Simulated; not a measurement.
# K2TeCl6, r2SCAN0: a self-consistent calculation at fixed positions

Program: an electronic-structure code (development build), plane waves with its own PAW datasets. The cell is a known structure type with other elements put in, at an estimated volume. It was generated, and needn't be a real material.

## Input

Lengths are in Å, energies in eV and positions fractional. Keys for the starting density, mixing and convergence are left out.

```yaml
crystal:
  lattice:
    - [0.0, 5.243313, 5.243313]
    - [5.243313, 0.0, 5.243313]
    - [5.243313, 5.243313, 0.0]
  atoms:
    - { symbol: K, position: [0.25, 0.25, 0.25] }
    - { symbol: K, position: [0.75, 0.75, 0.75] }
    - { symbol: Te, position: [0.0, 0.0, 0.0] }
    - { symbol: Cl, position: [0.7532, 0.2468, 0.2468] }
    - { symbol: Cl, position: [0.2468, 0.7532, 0.2468] }
    - { symbol: Cl, position: [0.2468, 0.7532, 0.7532] }
    - { symbol: Cl, position: [0.7532, 0.2468, 0.7532] }
    - { symbol: Cl, position: [0.2468, 0.2468, 0.7532] }
    - { symbol: Cl, position: [0.7532, 0.7532, 0.2468] }
kpoints:
  mp_grid: { grid: [2, 2, 2], shift: [0, 0, 0] }
magnetization:
  spin_polarized: false
scf:
  occupations: { method: fermi_dirac }
hamiltonian:
  pseudopotentials: { kind: paw }
  xc: r2scan0
basis:
  ecutwfc: 500
```

## Result

The hybrid ran on the mesh above. Its free energy and density were then corrected to a 3×3×3 mesh, by adding the change that an r2SCAN run showed between the two meshes.

- Free energy: -16591.9698 eV per cell, -1843.5522 eV per atom (its zero depends on the PAW datasets)
- Valence electrons: 76
- k-points at the start of the run: 3
- Spin: not polarised

Electrons near each atom are the smooth valence density's integral over a sphere (radii in Å: K 1.40, Te 1.40, Cl 1.28). The spheres may overlap, only waves up to 11 Å⁻¹ are summed, and the values aren't ionic charges.

| Atom | Electrons |
|---|---|
| K 1 | 7.76 |
| K 2 | 7.76 |
| Te 3 | 13.69 |
| Cl 4 | 6.18 |
| Cl 5 | 6.18 |
| Cl 6 | 6.18 |
| Cl 7 | 6.18 |
| Cl 8 | 6.18 |
| Cl 9 | 6.18 |

Long-wave Fourier components of the smooth valence density, as its integral over the cell times exp(-iG·r), in electrons:

| h k l | d, Å | Re | Im |
|---|---|---|---|
| 0 0 1 | 6.054 | 14.1 | 0.00 |
| 0 1 0 | 6.054 | 14.1 | 0.00 |
| 1 0 0 | 6.054 | 14.1 | 0.00 |
| 1 1 1 | 6.054 | 14.1 | 0.00 |
| 0 1 1 | 5.243 | 9.98 | 0.00 |
| 1 0 1 | 5.243 | 9.98 | 0.00 |
| 1 1 0 | 5.243 | 9.98 | 0.00 |
| 0 1 -1 | 3.708 | 13.4 | 0.00 |
| 1 0 -1 | 3.708 | 13.4 | 0.00 |
| 1 1 2 | 3.708 | 13.4 | 0.00 |
| 1 2 1 | 3.708 | 13.4 | 0.00 |
| 1 -1 0 | 3.708 | 13.4 | 0.00 |
| 2 1 1 | 3.708 | 13.4 | 0.00 |
| 1 1 -1 | 3.162 | 9.39 | 0.00 |

This state isn't known to be the ground state.
